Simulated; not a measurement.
# Ti4Ca2O8, r2SCAN: a self-consistent calculation at fixed positions

Program: an electronic-structure code (development build), plane waves with its own PAW datasets. The cell matches entry 1008077 of the Crystallography Open Database, at 1.032 times its volume per atom.

## Input

Lengths are in Å, energies in eV and positions fractional. Keys for the starting density, mixing and convergence are left out.

```yaml
crystal:
  lattice:
    - [0.0, 0.0, 3.168611]
    - [0.0, -10.07974, 0.0]
    - [4.914075, 0.0, 1.584306]
  atoms:
    - { symbol: Ti, position: [0.874, 0.935, 0.252] }
    - { symbol: Ti, position: [0.126, 0.065, 0.748] }
    - { symbol: Ti, position: [0.874, 0.565, 0.252] }
    - { symbol: Ti, position: [0.126, 0.435, 0.748] }
    - { symbol: Ca, position: [0.616, 0.75, 0.768] }
    - { symbol: Ca, position: [0.384, 0.25, 0.232] }
    - { symbol: O, position: [0.5, 0.0, 0.0] }
    - { symbol: O, position: [0.5, 0.5, 0.0] }
    - { symbol: O, position: [0.94, 0.75, 0.12] }
    - { symbol: O, position: [0.06, 0.25, 0.88] }
    - { symbol: O, position: [0.764, 0.1, 0.472] }
    - { symbol: O, position: [0.236, 0.9, 0.528] }
    - { symbol: O, position: [0.764, 0.4, 0.472] }
    - { symbol: O, position: [0.236, 0.6, 0.528] }
kpoints:
  mp_grid: { grid: [6, 2, 4], shift: [0.5, 0.0, 0.0] }
magnetization:
  spin_polarized: false
scf:
  occupations: { method: cold, width: 0.0124 }
  lower_state_search: "off"
hamiltonian:
  pseudopotentials: { kind: paw }
  xc: r2scan
basis:
  ecutwfc: 500
```

## Result

- Free energy: -18233.5967 eV per cell, -1302.3998 eV per atom (its zero depends on the PAW datasets)
- Energy extrapolated to zero smearing: -18233.5967 eV per cell
- Valence electrons: 116
- k-points at the start of the run: 24
- Spin: not polarised

Electrons near each atom are the smooth valence density's integral over a sphere (radii in Å: Ti 1.40, Ca 1.40, O 0.95). The spheres may overlap, only waves up to 11 Å⁻¹ are summed, and the values aren't ionic charges.

| Atom | Electrons |
|---|---|
| Ti 1 | 11.47 |
| Ti 2 | 11.47 |
| Ti 3 | 11.47 |
| Ti 4 | 11.47 |
| Ca 5 | 8.57 |
| Ca 6 | 8.57 |
| O 7 | 5.75 |
| O 8 | 5.75 |
| O 9 | 5.77 |
| O 10 | 5.77 |
| O 11 | 5.78 |
| O 12 | 5.78 |
| O 13 | 5.78 |
| O 14 | 5.78 |

Long-wave Fourier components of the smooth valence density, as its integral over the cell times exp(-iG·r), in electrons:

| h k l | d, Å | Re | Im |
|---|---|---|---|
| 0 2 0 | 5.040 | 17.6 | 0.00 |
| 0 0 1 | 4.914 | -1.41 | 0.00 |
| 0 1 1 | 4.417 | 5.18 | 0.00 |
| 0 1 -1 | 4.417 | -5.18 | 0.00 |
| 0 2 1 | 3.518 | -5.02 | 0.00 |
| 0 2 -1 | 3.518 | -5.02 | 0.00 |
| 1 0 1 | 3.016 | 13.1 | 0.00 |
| 1 0 0 | 3.016 | 13.1 | 0.00 |
| 1 1 0 | 2.889 | -7.99 | 0.00 |
| 1 1 1 | 2.889 | 7.99 | 0.00 |
| 1 -1 0 | 2.889 | 7.99 | 0.00 |
| 1 -1 1 | 2.889 | -7.99 | 0.00 |
| 0 3 1 | 2.774 | 27.1 | 0.00 |
| 0 3 -1 | 2.774 | -27.1 | 0.00 |

This state isn't known to be the ground state.
